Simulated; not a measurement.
# Na6Se7SSb2, r2SCAN: a self-consistent calculation at fixed positions

Program: an electronic-structure code (development build), plane waves with its own PAW datasets. The cell is a crystal's, with a point defect. It was generated, and needn't be a real material.

## Input

Lengths are in Å, energies in eV and positions fractional. Keys for the starting density, mixing and convergence are left out.

```yaml
crystal:
  lattice:
    - [7.02099, 0.037029, -0.034222]
    - [0.037029, 7.166297, 0.0934]
    - [-0.034815, 0.095021, 7.338471]
  atoms:
    - { symbol: Na, position: [0.983051, 0.502981, 0.080412] }
    - { symbol: Na, position: [0.505064, 0.974886, 0.952218] }
    - { symbol: Na, position: [0.512293, 0.007443, 0.466771] }
    - { symbol: Na, position: [0.975839, 0.497043, 0.551935] }
    - { symbol: Na, position: [0.989965, 0.988735, 0.495981] }
    - { symbol: Na, position: [0.514007, 0.492914, 0.999798] }
    - { symbol: Se, position: [0.190809, 0.179737, 0.162028] }
    - { symbol: Se, position: [0.149496, 0.800325, 0.816303] }
    - { symbol: Se, position: [0.792267, 0.839823, 0.182565] }
    - { symbol: Se, position: [0.806061, 0.218073, 0.813152] }
    - { symbol: Se, position: [0.699917, 0.331283, 0.320071] }
    - { symbol: Se, position: [0.667494, 0.701358, 0.655747] }
    - { symbol: S, position: [0.2909, 0.661819, 0.341272] }
    - { symbol: Se, position: [0.3224, 0.298734, 0.672201] }
    - { symbol: Sb, position: [0.990678, 0.02262, 0.996005] }
    - { symbol: Sb, position: [0.508959, 0.496919, 0.506262] }
kpoints:
  mp_grid: { grid: [3, 3, 3], shift: [0.5, 0.0, 0.5] }
magnetization:
  spin_polarized: false
scf:
  occupations: { method: fermi_dirac }
  lower_state_search: "off"
hamiltonian:
  pseudopotentials: { kind: paw }
  xc: r2scan
total_charge: 1
basis:
  ecutwfc: 500
```

## Result

- Free energy: -61198.9740 eV per cell, -3824.9359 eV per atom (its zero depends on the PAW datasets)
- Energy extrapolated to zero smearing: -61198.8672 eV per cell
- Valence electrons: 201
- k-points at the start of the run: 14
- Spin: not polarised

Electrons near each atom are the smooth valence density's integral over a sphere (radii in Å: Na 1.40, Se 1.40, S 1.32, Sb 1.40). The spheres may overlap, only waves up to 11 Å⁻¹ are summed, and the values aren't ionic charges.

| Atom | Electrons |
|---|---|
| Na 1 | 8.27 |
| Na 2 | 8.26 |
| Na 3 | 8.25 |
| Na 4 | 8.31 |
| Na 5 | 8.21 |
| Na 6 | 8.18 |
| Se 7 | 15.33 |
| Se 8 | 15.12 |
| Se 9 | 15.20 |
| Se 10 | 15.22 |
| Se 11 | 15.28 |
| Se 12 | 15.41 |
| S 13 | 5.38 |
| Se 14 | 15.21 |
| Sb 15 | 13.68 |
| Sb 16 | 13.85 |

Long-wave Fourier components of the smooth valence density, as its integral over the cell times exp(-iG·r), in electrons:

| h k l | d, Å | Re | Im |
|---|---|---|---|
| 0 0 1 | 7.336 | 0.41 | 8.70 |
| 0 1 0 | 7.164 | 2.64 | -10.8 |
| 1 0 0 | 7.021 | 3.29 | 16.8 |
| 0 1 1 | 5.194 | 19.4 | -3.15 |
| 1 0 -1 | 5.097 | 17.7 | -1.10 |
| 0 1 -1 | 5.060 | 32.6 | 2.34 |
| 1 0 1 | 5.048 | 34.9 | -9.62 |
| 1 1 0 | 5.041 | 14.8 | -2.34 |
| 1 -1 0 | 4.988 | 29.7 | -6.75 |
| 1 1 1 | 4.177 | 2.31 | 7.87 |
| 1 -1 -1 | 4.174 | -1.51 | 10.8 |
| 1 1 -1 | 4.133 | 5.96 | -10.9 |
| 1 -1 1 | 4.077 | -3.90 | -1.56 |
| 0 0 2 | 3.668 | 5.28 | -14.6 |

This state isn't known to be the ground state.
